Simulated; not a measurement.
# Mn2P2Rb2, PBE: a self-consistent calculation at fixed positions

Program: an electronic-structure code (development build), plane waves with its own PAW datasets. The cell is strained, with displaced atoms. It was generated, and needn't be a real material.

## Input

Lengths are in Å, energies in eV and positions fractional. Keys for the starting density, mixing and convergence are left out.

```yaml
crystal:
  lattice:
    - [4.244214, 0.05601, 0.050104]
    - [0.05601, 4.140961, 0.046715]
    - [0.093431, 0.087112, 7.962301]
  atoms:
    - { symbol: Mn, position: [0.996727, 0.021713, 0.979436] }
    - { symbol: Mn, position: [0.474457, 0.501606, 0.996052] }
    - { symbol: P, position: [0.993471, 0.539135, 0.182773] }
    - { symbol: P, position: [0.521648, 0.019643, 0.835249] }
    - { symbol: Rb, position: [0.040869, 0.524498, 0.674661] }
    - { symbol: Rb, position: [0.544552, 0.002926, 0.33504] }
kpoints:
  mp_grid: { grid: [4, 4, 3], shift: [0.5, 0.0, 0.5] }
magnetization:
  spin_polarized: false
scf:
  occupations: { method: fermi_dirac }
  lower_state_search: "off"
hamiltonian:
  pseudopotentials: { kind: paw }
  xc: pbe
basis:
  ecutwfc: 420
```

## Result

- Free energy: -15843.3256 eV per cell, -2640.5543 eV per atom (its zero depends on the PAW datasets)
- Energy extrapolated to zero smearing: -15843.1825 eV per cell
- Valence electrons: 58
- k-points at the start of the run: 24
- Spin: not polarised

Electrons near each atom are the smooth valence density's integral over a sphere (radii in Å: Mn 1.40, P 1.39, Rb 1.40). The spheres may overlap, only waves up to 11 Å⁻¹ are summed, and the values aren't ionic charges.

| Atom | Electrons |
|---|---|
| Mn 1 | 14.41 |
| Mn 2 | 14.39 |
| P 3 | 4.43 |
| P 4 | 4.67 |
| Rb 5 | 7.54 |
| Rb 6 | 7.53 |

Long-wave Fourier components of the smooth valence density, as the integral over the cell of the density times exp(-iG·r), in electrons:

| h k l | d, Å | Re | Im |
|---|---|---|---|
| 0 0 1 | 7.959 | 24.8 | 2.16 |
| 1 0 0 | 4.242 | 0.22 | -1.04 |
| 0 1 0 | 4.139 | 0.01 | -0.41 |
| 0 0 2 | 3.980 | 14.1 | 4.41 |
| 1 0 1 | 3.780 | 2.32 | 3.89 |
| 1 0 -1 | 3.708 | -2.20 | -6.93 |
| 0 1 1 | 3.705 | 0.05 | -5.00 |
| 0 1 -1 | 3.640 | -0.47 | 1.63 |
| 1 1 0 | 3.002 | 9.23 | 4.13 |
| 1 0 2 | 2.936 | -2.85 | -8.72 |
| 1 -1 0 | 2.924 | 8.90 | 4.32 |
| 0 1 2 | 2.900 | 1.62 | 9.59 |
| 1 0 -2 | 2.869 | 1.02 | 5.35 |
| 1 1 1 | 2.839 | 21.7 | 1.06 |

This state isn't known to be the ground state. Spin polarisation was switched off, and a magnetic state may lie much lower.
